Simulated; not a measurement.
# Be2S2Te4Mn4, PBE: a self-consistent calculation at fixed positions

Program: an electronic-structure code (development build), plane waves with its own PAW datasets. The cell is a stack of two films. It was generated, and needn't be a real material.

## Input

Lengths are in Å, energies in eV and positions fractional. Keys for the starting density, mixing and convergence are left out.

```yaml
crystal:
  lattice:
    - [3.793347, -0.080389, -0.066818]
    - [-1.827053, -3.336606, -0.004545]
    - [-0.37233, 0.244211, 20.925759]
  atoms:
    - { symbol: Be, position: [0.24902, 0.802079, 0.042364] }
    - { symbol: Be, position: [0.856881, 0.132283, 0.141865] }
    - { symbol: S, position: [0.917385, 0.174058, 0.068647] }
    - { symbol: S, position: [0.575992, 0.538958, 0.174574] }
    - { symbol: Te, position: [0.199864, 0.569782, 0.376237] }
    - { symbol: Te, position: [0.153711, 0.61114, 0.754824] }
    - { symbol: Te, position: [0.875322, 0.890389, 0.560181] }
    - { symbol: Te, position: [0.800259, 0.908869, 0.948265] }
    - { symbol: Mn, position: [0.543775, 0.244031, 0.277195] }
    - { symbol: Mn, position: [0.510747, 0.272814, 0.664663] }
    - { symbol: Mn, position: [0.561836, 0.24541, 0.463072] }
    - { symbol: Mn, position: [0.564064, 0.340306, 0.850519] }
kpoints:
  mp_grid: { grid: [5, 5, 1], shift: [0.5, 0.0, 0.5] }
magnetization:
  spin_polarized: false
scf:
  occupations: { method: fermi_dirac, width: 0.0116 }
  lower_state_search: "off"
hamiltonian:
  pseudopotentials: { kind: paw }
  xc: pbe
basis:
  ecutwfc: 420
```

## Result

- Free energy: -45493.5913 eV per cell, -3791.1326 eV per atom (its zero depends on the PAW datasets)
- Energy extrapolated to zero smearing: -45493.5805 eV per cell
- Valence electrons: 140
- k-points at the start of the run: 13
- Spin: not polarised

Electrons near each atom are the smooth valence density's integral over a sphere (radii in Å: Be 1.31, S 1.32, Te 1.40, Mn 1.40). The spheres may overlap, only waves up to 11 Å⁻¹ are summed, and the values aren't ionic charges.

| Atom | Electrons |
|---|---|
| Be 1 | 1.67 |
| Be 2 | 3.00 |
| S 3 | 5.81 |
| S 4 | 5.35 |
| Te 5 | 14.00 |
| Te 6 | 14.00 |
| Te 7 | 13.95 |
| Te 8 | 14.07 |
| Mn 9 | 13.92 |
| Mn 10 | 13.92 |
| Mn 11 | 14.00 |
| Mn 12 | 13.95 |

Long-wave Fourier components of the smooth valence density, as its integral over the cell times exp(-iG·r), in electrons:

| h k l | d, Å | Re | Im |
|---|---|---|---|
| 0 0 1 | 20.912 | -15.1 | 12.5 |
| 0 0 2 | 10.456 | -2.27 | 15.8 |
| 0 0 3 | 6.971 | 3.32 | 2.41 |
| 0 0 4 | 5.228 | 1.58 | 3.41 |
| 0 0 5 | 4.182 | -5.68 | 0.23 |
| 0 0 6 | 3.485 | -4.43 | 5.25 |
| 0 1 0 | 3.374 | -8.48 | -21.3 |
| 1 0 0 | 3.364 | -22.1 | 14.1 |
| 1 0 -1 | 3.343 | 9.26 | 5.25 |
| 0 1 -1 | 3.342 | 9.46 | 7.68 |
| 0 1 1 | 3.320 | -0.47 | 6.49 |
| 1 0 1 | 3.299 | 4.83 | 11.8 |
| 1 -1 0 | 3.247 | -1.70 | -21.8 |
| 1 0 -2 | 3.242 | 8.87 | 27.3 |

This state isn't known to be the ground state.
